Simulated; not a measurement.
# Pd4Sn4Sr4, a composed functional +U: a self-consistent calculation at fixed positions

Program: an electronic-structure code (development build), plane waves with its own PAW datasets. The cell is a known structure type with other elements put in, at an estimated volume. It was generated, and needn't be a real material.

## Input

Lengths are in Å, energies in eV and positions fractional. Keys for the starting density, mixing and convergence are left out.

```yaml
crystal:
  lattice:
    - [7.725943, 0.0, 0.0]
    - [0.0, 4.759357, 0.0]
    - [0.0, 0.0, 8.084659]
  atoms:
    - { symbol: Pd, position: [0.29831, 0.25, 0.39391] }
    - { symbol: Pd, position: [0.20169, 0.75, 0.89391] }
    - { symbol: Pd, position: [0.79831, 0.25, 0.10609] }
    - { symbol: Pd, position: [0.70169, 0.75, 0.60609] }
    - { symbol: Sn, position: [0.16234, 0.25, 0.07482] }
    - { symbol: Sn, position: [0.33766, 0.75, 0.57482] }
    - { symbol: Sn, position: [0.66234, 0.25, 0.42518] }
    - { symbol: Sn, position: [0.83766, 0.75, 0.92518] }
    - { symbol: Sr, position: [0.0183, 0.25, 0.68232] }
    - { symbol: Sr, position: [0.4817, 0.75, 0.18232] }
    - { symbol: Sr, position: [0.5183, 0.25, 0.81768] }
    - { symbol: Sr, position: [0.9817, 0.75, 0.31768] }
kpoints:
  mp_grid: { grid: [3, 4, 3], shift: [0.5, 0.5, 0.0] }
magnetization:
  spin_polarized: false
scf:
  occupations: { method: cold, width: 0.0116 }
  lower_state_search: "off"
hamiltonian:
  pseudopotentials: { kind: paw }
  xc: { exchange: b88, correlation: lda }
  hubbard:
    projectors: all-electron-ortho-atomic
    sites: [{ species: Pd, l: d, u: 2.77, j: 0.56 }]
basis:
  ecutwfc: 420
```

## Result

- Free energy: -66982.7718 eV per cell, -5581.8977 eV per atom (its zero depends on the PAW datasets)
- Energy extrapolated to zero smearing: -66982.7719 eV per cell
- Valence electrons: 168
- k-points at the start of the run: 8
- Spin: not polarised

Electrons near each atom are the smooth valence density's integral over a sphere (radii in Å: Pd 1.40, Sn 1.40, Sr 1.40). The spheres may overlap, only waves up to 11 Å⁻¹ are summed, and the values aren't ionic charges.

| Atom | Electrons |
|---|---|
| Pd 1 | 17.39 |
| Pd 2 | 17.39 |
| Pd 3 | 17.39 |
| Pd 4 | 17.39 |
| Sn 5 | 12.35 |
| Sn 6 | 12.35 |
| Sn 7 | 12.35 |
| Sn 8 | 12.35 |
| Sr 9 | 8.08 |
| Sr 10 | 8.08 |
| Sr 11 | 8.08 |
| Sr 12 | 8.08 |

Eigenvalues of the Hubbard occupation matrices (for one spin):

- Pd 1 4d: 0.93 0.95 0.96 0.98 0.98
- Pd 2 4d: 0.93 0.95 0.96 0.98 0.98
- Pd 3 4d: 0.93 0.95 0.96 0.98 0.98
- Pd 4 4d: 0.93 0.95 0.96 0.98 0.98

Long-wave Fourier components of the smooth valence density, as its integral over the cell times exp(-iG·r), in electrons:

| h k l | d, Å | Re | Im |
|---|---|---|---|
| 1 0 1 | 5.586 | 24.4 | 0.00 |
| 1 0 -1 | 5.586 | 24.4 | 0.00 |
| 0 1 1 | 4.101 | -31.0 | 0.00 |
| 0 1 -1 | 4.101 | 31.0 | 0.00 |
| 0 0 2 | 4.042 | 20.7 | 0.00 |
| 2 0 0 | 3.863 | -40.3 | 0.00 |
| 1 1 1 | 3.623 | 12.4 | 0.00 |
| 1 1 -1 | 3.623 | 12.4 | 0.00 |
| 1 -1 1 | 3.623 | -12.4 | 0.00 |
| 1 -1 -1 | 3.623 | -12.4 | 0.00 |
| 1 0 2 | 3.582 | 21.6 | 0.00 |
| 1 0 -2 | 3.582 | -21.6 | 0.00 |
| 2 0 1 | 3.486 | 7.98 | 0.00 |
| 2 0 -1 | 3.486 | -7.98 | 0.00 |

This state isn't known to be the ground state.
